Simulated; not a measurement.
# Ca2Mg4Bi4, r2SCAN: a self-consistent calculation at fixed positions

Program: an electronic-structure code (development build), plane waves with its own PAW datasets. The cell is a slab in vacuum. It was generated, and needn't be a real material.

## Input

Lengths are in Å, energies in eV and positions fractional. Keys for the starting density, mixing and convergence are left out.

```yaml
crystal:
  lattice:
    - [9.207721, 0.0, 0.0]
    - [1.217389, -4.700627, 0.0]
    - [0.0, 0.0, 22.84417748]
  atoms:
    - { symbol: Ca, position: [0.165151, 0.3256, 0.4657989] }
    - { symbol: Ca, position: [0.374962, 0.736295, 0.62703583] }
    - { symbol: Mg, position: [0.804777, 0.007575, 0.4727064] }
    - { symbol: Mg, position: [0.008739, 0.420134, 0.62791394] }
    - { symbol: Mg, position: [0.529005, 0.639133, 0.4611088] }
    - { symbol: Mg, position: [0.746082, 0.054983, 0.61651774] }
    - { symbol: Bi, position: [0.290372, 0.735952, 0.37208606] }
    - { symbol: Bi, position: [0.507066, 0.162138, 0.5319837] }
    - { symbol: Bi, position: [0.827319, 0.478906, 0.40246267] }
    - { symbol: Bi, position: [0.046432, 0.882109, 0.55483575] }
kpoints:
  mp_grid: { grid: [2, 4, 1], shift: [0.5, 0.0, 0.0] }
magnetization:
  spin_polarized: false
scf:
  occupations: { method: fermi_dirac }
  lower_state_search: "off"
hamiltonian:
  pseudopotentials: { kind: paw }
  xc: r2scan
efield:
  axis: 3
  dipole_correction: true
basis:
  ecutwfc: 500
```

## Result

- Free energy: -60993.0648 eV per cell, -6099.3065 eV per atom (its zero depends on the PAW datasets)
- Energy extrapolated to zero smearing: -60992.9092 eV per cell
- Valence electrons: 120
- k-points at the start of the run: 4
- Spin: not polarised

Electrons near each atom are the smooth valence density's integral over a sphere (radii in Å: Ca 1.40, Mg 1.40, Bi 1.40). The spheres may overlap, only waves up to 11 Å⁻¹ are summed, and the values aren't ionic charges.

| Atom | Electrons |
|---|---|
| Ca 1 | 8.32 |
| Ca 2 | 8.24 |
| Mg 3 | 8.87 |
| Mg 4 | 8.72 |
| Mg 5 | 8.83 |
| Mg 6 | 8.72 |
| Bi 7 | 12.76 |
| Bi 8 | 13.01 |
| Bi 9 | 12.88 |
| Bi 10 | 13.01 |

Long-wave Fourier components of the smooth valence density, as its integral over the cell times exp(-iG·r), in electrons:

| h k l | d, Å | Re | Im |
|---|---|---|---|
| 0 0 1 | 22.844 | -101 | 3.28 |
| 0 0 2 | 11.422 | 55.0 | -3.83 |
| 1 0 0 | 8.914 | 3.80 | 0.91 |
| 1 0 1 | 8.304 | -4.87 | 0.72 |
| 1 0 -1 | 8.304 | 0.23 | -5.94 |
| 0 0 3 | 7.615 | -7.73 | 0.97 |
| 1 0 2 | 7.027 | 0.00 | 1.26 |
| 1 0 -2 | 7.027 | -3.07 | 10.4 |
| 1 0 3 | 5.790 | 9.70 | -3.52 |
| 1 0 -3 | 5.790 | 2.73 | -9.96 |
| 0 0 4 | 5.711 | -19.2 | 3.84 |
| 1 0 4 | 4.809 | -19.4 | 2.75 |
| 1 0 -4 | 4.809 | -0.33 | 3.85 |
| 0 1 0 | 4.701 | 1.57 | 7.55 |

This state isn't known to be the ground state.
